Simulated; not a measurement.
# Si4Na4Ir4, PBE: a self-consistent calculation at fixed positions

Program: an electronic-structure code (development build), plane waves with its own PAW datasets. The cell is a known structure type with other elements put in, then strained and with its atoms displaced. It was generated, and needn't be a real material.

## Input

Lengths are in Å, energies in eV and positions fractional. Keys for the starting density, mixing and convergence are left out.

```yaml
crystal:
  lattice:
    - [6.75189, 0.07381, 0.016941]
    - [0.043803, 3.924269, -0.024142]
    - [0.019295, -0.046334, 7.534868]
  atoms:
    - { symbol: Si, position: [0.692972, 0.258103, 0.369355] }
    - { symbol: Si, position: [0.802592, 0.696953, 0.880879] }
    - { symbol: Si, position: [0.295879, 0.264712, 0.118132] }
    - { symbol: Si, position: [0.296122, 0.72182, 0.604772] }
    - { symbol: Na, position: [0.984912, 0.295373, 0.672554] }
    - { symbol: Na, position: [0.537797, 0.792182, 0.159855] }
    - { symbol: Na, position: [0.49137, 0.310758, 0.826896] }
    - { symbol: Na, position: [0.06624, 0.793719, 0.364915] }
    - { symbol: Ir, position: [0.381488, 0.215306, 0.439079] }
    - { symbol: Ir, position: [0.095978, 0.770708, 0.92296] }
    - { symbol: Ir, position: [0.849591, 0.330784, 0.052118] }
    - { symbol: Ir, position: [0.634758, 0.775436, 0.57524] }
kpoints:
  mp_grid: { grid: [3, 5, 3], shift: [0.5, 0.5, 0.5] }
magnetization:
  spin_polarized: false
scf:
  occupations: { method: fermi_dirac }
  lower_state_search: "off"
hamiltonian:
  pseudopotentials: { kind: paw }
  xc: pbe
basis:
  ecutwfc: 420
```

## Result

- Free energy: -56227.3598 eV per cell, -4685.6133 eV per atom (its zero depends on the PAW datasets)
- Energy extrapolated to zero smearing: -56227.2744 eV per cell
- Valence electrons: 120
- k-points at the start of the run: 23
- Spin: not polarised

Electrons near each atom are the smooth valence density's integral over a sphere (radii in Å: Si 1.40, Na 1.40, Ir 1.40). The spheres may overlap, only waves up to 11 Å⁻¹ are summed, and the values aren't ionic charges.

| Atom | Electrons |
|---|---|
| Si 1 | 3.81 |
| Si 2 | 5.21 |
| Si 3 | 3.19 |
| Si 4 | 3.84 |
| Na 5 | 8.61 |
| Na 6 | 8.71 |
| Na 7 | 8.64 |
| Na 8 | 8.54 |
| Ir 9 | 16.39 |
| Ir 10 | 16.19 |
| Ir 11 | 16.28 |
| Ir 12 | 16.13 |

Long-wave Fourier components of the smooth valence density, as its integral over the cell times exp(-iG·r), in electrons:

| h k l | d, Å | Re | Im |
|---|---|---|---|
| 0 0 1 | 7.534 | -0.84 | 4.63 |
| 1 0 0 | 6.751 | -2.19 | 3.64 |
| 1 0 1 | 5.041 | 18.6 | 10.7 |
| 1 0 -1 | 5.015 | 22.8 | 1.41 |
| 0 1 0 | 3.923 | -2.00 | 1.80 |
| 0 0 2 | 3.767 | 20.4 | 1.92 |
| 0 1 -1 | 3.498 | -9.60 | 5.07 |
| 0 1 1 | 3.462 | -7.62 | -5.12 |
| 1 1 0 | 3.425 | -4.39 | -1.57 |
| 2 0 0 | 3.375 | 20.0 | -4.50 |
| 1 -1 0 | 3.360 | -4.37 | -10.6 |
| 1 0 2 | 3.297 | 24.3 | 7.70 |
| 1 0 -2 | 3.282 | -20.0 | -3.49 |
| 1 1 -1 | 3.128 | 21.6 | -4.16 |

This state isn't known to be the ground state.
